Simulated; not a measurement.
# V2N2, PBE +U: a self-consistent calculation at fixed positions

Program: an electronic-structure code (development build), plane waves with its own PAW datasets. The cell is a known structure type with other elements put in, at an estimated volume. It was generated, and needn't be a real material.

## Input

Lengths are in Å, energies in eV and positions fractional. Keys for the starting density, mixing and convergence are left out.

```yaml
crystal:
  lattice:
    - [4.3630966, 2.1815483, 2.1815483]
    - [2.1815483, 4.3630966, 2.1815483]
    - [2.1815483, 2.1815483, 4.3630966]
  atoms:
    - { symbol: V, position: [0.0, 0.0, 0.0], spin: 2.0 }
    - { symbol: V, position: [0.5, 0.5, 0.5], spin: 2.0 }
    - { symbol: "N", position: [0.25, 0.25, 0.25] }
    - { symbol: "N", position: [0.75, 0.75, 0.75] }
kpoints:
  mp_grid: { grid: [7, 7, 7], shift: [0.5, 0.5, 0.5] }
magnetization:
  spin_polarized: true
scf:
  occupations: { method: fermi_dirac }
hamiltonian:
  pseudopotentials: { kind: paw }
  xc: pbe
  hubbard:
    sites: [{ species: V, l: d, u_eff: 6.48 }]
    projectors: all-electron-ortho-atomic
basis:
  ecutwfc: 420
```

## Result

- Free energy: -6587.1699 eV per cell, -1646.7925 eV per atom (its zero depends on the PAW datasets)
- Energy extrapolated to zero smearing: -6587.1699 eV per cell
- Valence electrons: 36
- k-points at the start of the run: 172 (the crystal's symmetry wasn't imposed)
- Spin: collinear
- Total spin moment of the cell: about 0.0 μB

Electrons near each atom are the smooth valence density's integral over a sphere (radii in Å: V 1.40, N 1.02). The spheres may overlap, only waves up to 11 Å⁻¹ are summed, and the values aren't ionic charges. The spin moments are the program's own, from other spheres that don't overlap.

| Atom | Electrons | Spin moment, μB |
|---|---|---|
| V 1 | 12.27 | 1.70 |
| V 2 | 12.27 | -1.70 |
| N 3 | 4.99 | 0.00 |
| N 4 | 4.99 | 0.00 |

Long-wave Fourier components of the smooth valence density, as its integral over the cell times exp(-iG·r), in electrons:

| h k l | d, Å | Re | Im |
|---|---|---|---|
| 2 2 2 | 2.519 | 8.60 | 0.00 |
| 1 0 1 | 2.519 | 8.43 | 0.00 |
| 1 1 0 | 2.519 | 8.43 | 0.00 |
| 0 1 1 | 2.519 | 8.43 | 0.00 |
| 2 1 1 | 2.182 | 17.4 | 0.00 |
| 1 1 2 | 2.182 | 17.4 | 0.00 |
| 1 2 1 | 2.182 | 17.4 | 0.00 |
| 3 2 3 | 1.543 | 10.4 | 0.00 |
| 3 3 2 | 1.543 | 10.4 | 0.00 |
| 2 3 3 | 1.543 | 10.4 | 0.00 |
| 0 1 -1 | 1.543 | 9.88 | 0.00 |
| 1 0 -1 | 1.543 | 9.88 | 0.00 |
| 1 -1 0 | 1.543 | 9.88 | 0.00 |
| 2 1 3 | 1.315 | 4.51 | 0.00 |

This state isn't known to be the ground state.
